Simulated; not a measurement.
# ScMg3, a composed functional: a self-consistent calculation at fixed positions

Program: an electronic-structure code (development build), plane waves with its own PAW datasets. The cell is a known structure type with other elements put in, at an estimated volume. It was generated, and needn't be a real material.

## Input

Lengths are in Å, energies in eV and positions fractional. Keys for the starting density, mixing and convergence are left out.

```yaml
crystal:
  lattice:
    - [4.241086, 0.0, 0.0]
    - [0.0, 4.241086, 0.0]
    - [0.0, 0.0, 4.241086]
  atoms:
    - { symbol: Sc, position: [0.0, 0.0, 0.0] }
    - { symbol: Mg, position: [0.0, 0.5, 0.5] }
    - { symbol: Mg, position: [0.5, 0.0, 0.5] }
    - { symbol: Mg, position: [0.5, 0.5, 0.0] }
kpoints:
  mp_grid: { grid: [4, 4, 4], shift: [0.0, 0.0, 0.0] }
magnetization:
  spin_polarized: false
scf:
  occupations: { method: gaussian, width: 0.0898 }
  lower_state_search: "off"
hamiltonian:
  pseudopotentials: { kind: paw }
  xc: { exchange: r2scan, correlation: pbesol }
basis:
  ecutwfc: 500
```

## Result

- Free energy: -7928.5322 eV per cell, -1982.1330 eV per atom (its zero depends on the PAW datasets)
- Energy extrapolated to zero smearing: -7928.5281 eV per cell
- Valence electrons: 41
- k-points at the start of the run: 10
- Spin: not polarised

Electrons near each atom are the smooth valence density's integral over a sphere (radii in Å: Sc 1.40, Mg 1.40). The spheres may overlap, only waves up to 11 Å⁻¹ are summed, and the values aren't ionic charges.

| Atom | Electrons |
|---|---|
| Sc 1 | 9.51 |
| Mg 2 | 9.10 |
| Mg 3 | 9.10 |
| Mg 4 | 9.10 |

Long-wave Fourier components of the smooth valence density, as its integral over the cell times exp(-iG·r), in electrons:

| h k l | d, Å | Re | Im |
|---|---|---|---|
| 0 0 1 | 4.241 | -0.08 | 0.00 |
| 0 1 0 | 4.241 | -0.08 | 0.00 |
| 1 0 0 | 4.241 | -0.08 | 0.00 |
| 0 1 1 | 2.999 | -0.91 | 0.00 |
| 0 1 -1 | 2.999 | -0.91 | 0.00 |
| 1 0 1 | 2.999 | -0.91 | 0.00 |
| 1 0 -1 | 2.999 | -0.91 | 0.00 |
| 1 1 0 | 2.999 | -0.91 | 0.00 |
| 1 -1 0 | 2.999 | -0.91 | 0.00 |
| 1 1 1 | 2.449 | 24.3 | 0.00 |
| 1 1 -1 | 2.449 | 24.3 | 0.00 |
| 1 -1 1 | 2.449 | 24.3 | 0.00 |
| 1 -1 -1 | 2.449 | 24.3 | 0.00 |
| 0 0 2 | 2.120 | 22.4 | 0.00 |

This state isn't known to be the ground state.
